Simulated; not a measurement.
# Ir8Be4Si4, a composed functional: a self-consistent calculation at fixed positions

Program: an electronic-structure code (development build), plane waves with its own PAW datasets. The cell is a known structure type with other elements put in, at an estimated volume. It was generated, and needn't be a real material.

## Input

Lengths are in Å, energies in eV and positions fractional. Keys for the starting density, mixing and convergence are left out.

```yaml
crystal:
  lattice:
    - [5.44785132, 0.0, 0.0]
    - [0.0, 6.29069767, 0.0]
    - [0.0, 0.0, 5.11618608]
  atoms:
    - { symbol: Ir, position: [0.083, 0.125, 0.376] }
    - { symbol: Ir, position: [0.917, 0.875, 0.876] }
    - { symbol: Ir, position: [0.417, 0.625, 0.876] }
    - { symbol: Ir, position: [0.583, 0.375, 0.376] }
    - { symbol: Be, position: [0.083, 0.625, 0.0] }
    - { symbol: Be, position: [0.917, 0.375, 0.5] }
    - { symbol: Be, position: [0.417, 0.125, 0.5] }
    - { symbol: Be, position: [0.583, 0.875, 0.0] }
    - { symbol: Ir, position: [0.083, 0.625, 0.376] }
    - { symbol: Ir, position: [0.917, 0.375, 0.876] }
    - { symbol: Ir, position: [0.417, 0.125, 0.876] }
    - { symbol: Ir, position: [0.583, 0.875, 0.376] }
    - { symbol: Si, position: [0.083, 0.125, 0.0] }
    - { symbol: Si, position: [0.917, 0.875, 0.5] }
    - { symbol: Si, position: [0.417, 0.625, 0.5] }
    - { symbol: Si, position: [0.583, 0.375, 0.0] }
kpoints:
  mp_grid: { grid: [4, 3, 4], shift: [0.0, 0.0, 0.5] }
magnetization:
  spin_polarized: false
scf:
  occupations: { method: fermi_dirac }
  lower_state_search: "off"
hamiltonian:
  pseudopotentials: { kind: paw }
  xc:
    exchange: { pbe: { weight: 1.0, kappa: 1.261, mu: 0.1387 } }
    correlation: lyp
basis:
  ecutwfc: 420
```

## Result

- Free energy: -97204.2821 eV per cell, -6075.2676 eV per atom (its zero depends on the PAW datasets)
- Energy extrapolated to zero smearing: -97204.2365 eV per cell
- Valence electrons: 160
- k-points at the start of the run: 12
- Spin: not polarised

Electrons near each atom are the smooth valence density's integral over a sphere (radii in Å: Ir 1.40, Be 1.31, Si 1.40). The spheres may overlap, only waves up to 11 Å⁻¹ are summed, and the values aren't ionic charges.

| Atom | Electrons |
|---|---|
| Ir 1 | 17.23 |
| Ir 2 | 17.23 |
| Ir 3 | 17.23 |
| Ir 4 | 17.23 |
| Be 5 | 5.20 |
| Be 6 | 5.20 |
| Be 7 | 5.20 |
| Be 8 | 5.20 |
| Ir 9 | 17.23 |
| Ir 10 | 17.23 |
| Ir 11 | 17.23 |
| Ir 12 | 17.23 |
| Si 13 | 8.34 |
| Si 14 | 8.34 |
| Si 15 | 8.34 |
| Si 16 | 8.34 |

Long-wave Fourier components of the smooth valence density, as its integral over the cell times exp(-iG·r), in electrons:

| h k l | d, Å | Re | Im |
|---|---|---|---|
| 1 1 0 | 4.118 | 2.48 | 0.00 |
| 1 -1 0 | 4.118 | 2.48 | 0.00 |
| 0 1 1 | 3.969 | 0.01 | -2.72 |
| 0 1 -1 | 3.969 | -0.01 | -2.72 |
| 1 1 1 | 3.208 | -0.04 | -0.89 |
| 1 1 -1 | 3.208 | 0.04 | -0.89 |
| 1 -1 1 | 3.208 | -0.04 | -0.89 |
| 1 -1 -1 | 3.208 | 0.04 | -0.89 |
| 1 2 0 | 2.724 | -39.3 | 0.00 |
| 1 -2 0 | 2.724 | 39.3 | 0.00 |
| 2 0 0 | 2.724 | 39.8 | 0.00 |
| 0 0 2 | 2.558 | 5.88 | 67.5 |
| 2 1 0 | 2.500 | -0.32 | 0.00 |
| 2 -1 0 | 2.500 | 0.32 | 0.00 |

This state isn't known to be the ground state.
